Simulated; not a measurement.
# Sb2Be2Na2, PBE: a self-consistent calculation at fixed positions

Program: an electronic-structure code (development build), plane waves with its own PAW datasets. The cell is strained, with displaced atoms. It was generated, and needn't be a real material.

## Input

Lengths are in Å, energies in eV and positions fractional. Keys for the starting density, mixing and convergence are left out.

```yaml
crystal:
  lattice:
    - [4.101436, -0.065584, 0.040938]
    - [-2.107515, 3.487152, -0.086811]
    - [0.092071, -0.172287, 9.225174]
  atoms:
    - { symbol: Sb, position: [0.322296, 0.640745, 0.244247] }
    - { symbol: Sb, position: [0.662063, 0.320007, 0.747825] }
    - { symbol: Be, position: [0.313265, 0.663067, 0.742368] }
    - { symbol: Be, position: [0.688477, 0.348517, 0.253844] }
    - { symbol: Na, position: [0.987807, 0.990866, 0.997332] }
    - { symbol: Na, position: [0.982561, 0.999382, 0.518035] }
kpoints:
  mp_grid: { grid: [5, 5, 2], shift: [0.5, 0.5, 0.5] }
magnetization:
  spin_polarized: false
scf:
  occupations: { method: fermi_dirac }
  lower_state_search: "off"
hamiltonian:
  pseudopotentials: { kind: paw }
  xc: pbe
basis:
  ecutwfc: 420
```

## Result

- Free energy: -16128.0291 eV per cell, -2688.0048 eV per atom (its zero depends on the PAW datasets)
- Energy extrapolated to zero smearing: -16128.0236 eV per cell
- Valence electrons: 52
- k-points at the start of the run: 25
- Spin: not polarised

Electrons near each atom are the smooth valence density's integral over a sphere (radii in Å: Sb 1.40, Be 1.31, Na 1.40). The spheres may overlap, only waves up to 11 Å⁻¹ are summed, and the values aren't ionic charges.

| Atom | Electrons |
|---|---|
| Sb 1 | 13.37 |
| Sb 2 | 13.40 |
| Be 3 | 2.04 |
| Be 4 | 2.01 |
| Na 5 | 8.26 |
| Na 6 | 8.27 |

Long-wave Fourier components of the smooth valence density, as the integral over the cell of the density times exp(-iG·r), in electrons:

| h k l | d, Å | Re | Im |
|---|---|---|---|
| 0 0 1 | 9.219 | 0.24 | 1.10 |
| 0 0 2 | 4.609 | -10.8 | -2.71 |
| 1 -1 0 | 3.575 | 3.33 | 1.60 |
| 1 0 0 | 3.476 | 3.74 | 0.83 |
| 0 1 0 | 3.451 | 2.60 | -0.86 |
| 1 -1 1 | 3.374 | 15.8 | -0.59 |
| 1 -1 -1 | 3.293 | -15.5 | 0.22 |
| 0 1 -1 | 3.273 | -15.0 | -2.18 |
| 1 0 -1 | 3.256 | 15.5 | -0.68 |
| 1 0 1 | 3.250 | -15.5 | -0.57 |
| 0 1 1 | 3.193 | 14.5 | 3.60 |
| 0 0 3 | 3.073 | -0.09 | 2.53 |
| 1 -1 2 | 2.875 | 22.3 | -0.61 |
| 0 1 -2 | 2.814 | 21.9 | 2.24 |

This state isn't known to be the ground state.
